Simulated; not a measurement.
# Bi2K2F11, a composed functional: a self-consistent calculation at fixed positions

Program: an electronic-structure code (development build), plane waves with its own PAW datasets. The cell is a crystal's, with a point defect. It was generated, and needn't be a real material.

## Input

Lengths are in Å, energies in eV and positions fractional. Keys for the starting density, mixing and convergence are left out.

```yaml
crystal:
  lattice:
    - [5.233087, 0.072907, -0.092368]
    - [0.072907, 5.439734, 0.033642]
    - [-0.177239, 0.064553, 9.599101]
  atoms:
    - { symbol: Bi, position: [0.004441, 1.1e-05, 0.250333] }
    - { symbol: Bi, position: [0.995971, 0.003706, 0.750142] }
    - { symbol: K, position: [0.498189, 0.502333, 0.998703] }
    - { symbol: K, position: [0.493147, 0.500402, 0.497277] }
    - { symbol: F, position: [0.283344, 0.709311, 0.252378] }
    - { symbol: F, position: [0.710308, 0.712159, 0.75133] }
    - { symbol: F, position: [0.704624, 0.294587, 0.249093] }
    - { symbol: F, position: [0.286011, 0.291009, 0.749066] }
    - { symbol: F, position: [0.28471, 0.13229, 0.113748] }
    - { symbol: F, position: [0.720843, 0.859628, 0.109253] }
    - { symbol: F, position: [0.872991, 0.280217, 0.888343] }
    - { symbol: F, position: [0.726241, 0.132034, 0.608531] }
    - { symbol: F, position: [0.87773, 0.719017, 0.389875] }
    - { symbol: F, position: [0.278001, 0.864008, 0.60658] }
    - { symbol: F, position: [0.132177, 0.273327, 0.392434] }
kpoints:
  mp_grid: { grid: [4, 4, 2], shift: [0.0, 0.5, 0.0] }
magnetization:
  spin_polarized: false
scf:
  occupations: { method: fermi_dirac }
  lower_state_search: "off"
hamiltonian:
  pseudopotentials: { kind: paw }
  xc: { exchange: r2scan, correlation: pbe }
total_charge: -1
basis:
  ecutwfc: 500
```

## Result

- Free energy: -36810.7526 eV per cell, -2454.0502 eV per atom (its zero depends on the PAW datasets)
- Energy extrapolated to zero smearing: -36810.6521 eV per cell
- Valence electrons: 126
- k-points at the start of the run: 16
- Spin: not polarised

Electrons near each atom are the smooth valence density's integral over a sphere (radii in Å: Bi 1.40, K 1.40, F 0.96). The spheres may overlap, only waves up to 11 Å⁻¹ are summed, and the values aren't ionic charges.

| Atom | Electrons |
|---|---|
| Bi 1 | 12.67 |
| Bi 2 | 12.74 |
| K 3 | 7.85 |
| K 4 | 7.87 |
| F 5 | 6.71 |
| F 6 | 6.70 |
| F 7 | 6.68 |
| F 8 | 6.71 |
| F 9 | 6.70 |
| F 10 | 6.71 |
| F 11 | 6.74 |
| F 12 | 6.76 |
| F 13 | 6.69 |
| F 14 | 6.71 |
| F 15 | 6.70 |

Long-wave Fourier components of the smooth valence density, as its integral over the cell times exp(-iG·r), in electrons:

| h k l | d, Å | Re | Im |
|---|---|---|---|
| 0 0 1 | 9.594 | -5.81 | -4.48 |
| 0 1 0 | 5.438 | 15.9 | -6.36 |
| 1 0 0 | 5.229 | 11.2 | 3.96 |
| 0 0 2 | 4.797 | -25.5 | -5.77 |
| 0 1 1 | 4.759 | 4.96 | -3.77 |
| 0 1 -1 | 4.703 | -3.87 | -5.61 |
| 1 0 -1 | 4.663 | 0.09 | 6.67 |
| 1 0 1 | 4.523 | -7.65 | 2.30 |
| 1 1 0 | 3.822 | 22.9 | -4.81 |
| 1 -1 0 | 3.718 | 31.4 | 3.18 |
| 0 1 2 | 3.622 | -15.6 | -19.6 |
| 1 0 -2 | 3.601 | -18.6 | -15.8 |
| 0 1 -2 | 3.573 | -26.8 | 18.3 |
| 1 1 -1 | 3.572 | -6.82 | -1.38 |

This state isn't known to be the ground state.
